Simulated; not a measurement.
# Sc2O4H2, r2SCAN: a self-consistent calculation at fixed positions

Program: an electronic-structure code (development build), plane waves with its own PAW datasets. The cell is a known structure type with other elements put in, at an estimated volume. It was generated, and needn't be a real material.

## Input

Lengths are in Å, energies in eV and positions fractional. Keys for the starting density, mixing and convergence are left out.

```yaml
crystal:
  lattice:
    - [5.233562, 0.0, 0.0]
    - [0.0, 4.62646, 0.0]
    - [0.0, 0.0, 3.223883]
  atoms:
    - { symbol: Sc, position: [0.0, 0.2617, 0.0] }
    - { symbol: Sc, position: [0.5, 0.7383, 0.5] }
    - { symbol: O, position: [0.3788, 0.4814, 0.0] }
    - { symbol: O, position: [0.8788, 0.5186, 0.5] }
    - { symbol: O, position: [0.6708, 0.0142, 0.0] }
    - { symbol: O, position: [0.1708, 0.9858, 0.5] }
    - { symbol: H, position: [0.5275, 0.211, 0.0] }
    - { symbol: H, position: [0.0275, 0.789, 0.5] }
kpoints:
  mp_grid: { grid: [4, 4, 6], shift: [0.0, 0.0, 0.5] }
magnetization:
  spin_polarized: false
scf:
  occupations: { method: gaussian, width: 0.1052 }
  lower_state_search: "off"
hamiltonian:
  pseudopotentials: { kind: paw }
  xc: r2scan
basis:
  ecutwfc: 500
```

## Result

- Free energy: -6598.7580 eV per cell, -824.8447 eV per atom (its zero depends on the PAW datasets)
- Energy extrapolated to zero smearing: -6598.7580 eV per cell
- Valence electrons: 48
- k-points at the start of the run: 27
- Spin: not polarised

Electrons near each atom are the smooth valence density's integral over a sphere (radii in Å: Sc 1.40, O 0.95, H 0.66). The spheres may overlap, only waves up to 11 Å⁻¹ are summed, and the values aren't ionic charges.

| Atom | Electrons |
|---|---|
| Sc 1 | 9.79 |
| Sc 2 | 9.79 |
| O 3 | 5.75 |
| O 4 | 5.75 |
| O 5 | 5.81 |
| O 6 | 5.81 |
| H 7 | 0.71 |
| H 8 | 0.71 |

Long-wave Fourier components of the smooth valence density, as the integral over the cell of the density times exp(-iG·r), in electrons:

| h k l | d, Å | Re | Im |
|---|---|---|---|
| 0 1 0 | 4.627 | -0.92 | 0.00 |
| 1 1 0 | 3.466 | 0.19 | -11.5 |
| 1 -1 0 | 3.466 | -0.19 | 11.5 |
| 1 0 1 | 2.745 | 0.36 | 1.75 |
| 1 0 -1 | 2.745 | 0.36 | 1.75 |
| 0 1 1 | 2.645 | 0.00 | -13.7 |
| 0 1 -1 | 2.645 | 0.00 | -13.7 |
| 2 0 0 | 2.617 | 7.80 | 1.03 |
| 1 1 1 | 2.361 | 0.92 | 11.7 |
| 1 1 -1 | 2.361 | 0.92 | 11.7 |
| 1 -1 1 | 2.361 | 0.92 | 11.7 |
| 1 -1 -1 | 2.361 | 0.92 | 11.7 |
| 0 2 0 | 2.313 | 4.02 | 0.00 |
| 2 1 0 | 2.278 | -4.81 | -13.2 |

This state isn't known to be the ground state.
